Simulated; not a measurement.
# PAs3BrO6K, PBE: a self-consistent calculation at fixed positions

Program: an electronic-structure code (development build), plane waves with its own PAW datasets. The cell is a crystal's, with a point defect. It was generated, and needn't be a real material.

## Input

Lengths are in Å, energies in eV and positions fractional. Keys for the starting density, mixing and convergence are left out.

```yaml
crystal:
  lattice:
    - [2.530694, 4.392066, -0.172772]
    - [-2.696339, 4.487701, -0.145574]
    - [-0.046381, -0.313434, 8.997665]
  atoms:
    - { symbol: P, position: [0.31312, 0.338474, 0.212502] }
    - { symbol: As, position: [0.652465, 0.673414, 0.203859] }
    - { symbol: As, position: [0.337039, 0.308062, 0.803526] }
    - { symbol: As, position: [0.680752, 0.705716, 0.78621] }
    - { symbol: Br, position: [0.985171, 0.030307, 0.009383] }
    - { symbol: O, position: [0.494047, 0.486141, 0.323601] }
    - { symbol: O, position: [0.49087, 0.002196, 0.323392] }
    - { symbol: O, position: [0.995882, 0.49547, 0.327015] }
    - { symbol: O, position: [0.973069, 0.50904, 0.700644] }
    - { symbol: O, position: [0.493783, 0.987634, 0.687563] }
    - { symbol: O, position: [0.487865, 0.495111, 0.675395] }
    - { symbol: K, position: [0.996384, 0.014223, 0.492859] }
kpoints:
  mp_grid: { grid: [4, 4, 2], shift: [0.0, 0.5, 0.5] }
magnetization:
  spin_polarized: false
scf:
  occupations: { method: fermi_dirac }
  lower_state_search: "off"
hamiltonian:
  pseudopotentials: { kind: paw }
  xc: pbe
basis:
  ecutwfc: 420
```

## Result

- Free energy: -23048.3773 eV per cell, -1920.6981 eV per atom (its zero depends on the PAW datasets)
- Energy extrapolated to zero smearing: -23048.3773 eV per cell
- Valence electrons: 102
- k-points at the start of the run: 16
- Spin: not polarised

Electrons near each atom are the smooth valence density's integral over a sphere (radii in Å: P 1.39, As 1.40, Br 1.40, O 0.95, K 1.40). The spheres may overlap, only waves up to 11 Å⁻¹ are summed, and the values aren't ionic charges.

| Atom | Electrons |
|---|---|
| P 1 | 5.57 |
| As 2 | 14.62 |
| As 3 | 14.74 |
| As 4 | 16.47 |
| Br 5 | 6.03 |
| O 6 | 5.73 |
| O 7 | 5.70 |
| O 8 | 5.73 |
| O 9 | 6.02 |
| O 10 | 6.00 |
| O 11 | 5.61 |
| K 12 | 7.81 |

Long-wave Fourier components of the smooth valence density, as its integral over the cell times exp(-iG·r), in electrons:

| h k l | d, Å | Re | Im |
|---|---|---|---|
| 0 0 1 | 8.980 | -3.50 | 9.11 |
| 0 1 0 | 4.576 | -14.1 | 6.92 |
| 0 0 2 | 4.490 | -41.6 | 6.64 |
| 1 1 0 | 4.429 | -22.7 | -8.09 |
| 1 0 0 | 4.428 | -18.7 | 8.31 |
| 0 1 -1 | 4.120 | -7.41 | 2.62 |
| 1 1 -1 | 4.089 | 3.59 | 8.49 |
| 1 0 -1 | 4.046 | -7.54 | 5.25 |
| 0 1 1 | 4.035 | 4.14 | -0.10 |
| 1 0 1 | 3.901 | 2.82 | -1.84 |
| 1 1 1 | 3.865 | -12.9 | -10.5 |
| 1 1 -2 | 3.271 | 39.3 | 11.8 |
| 0 1 -2 | 3.247 | 18.1 | -7.88 |
| 1 0 -2 | 3.228 | 22.0 | -5.96 |

This state isn't known to be the ground state.
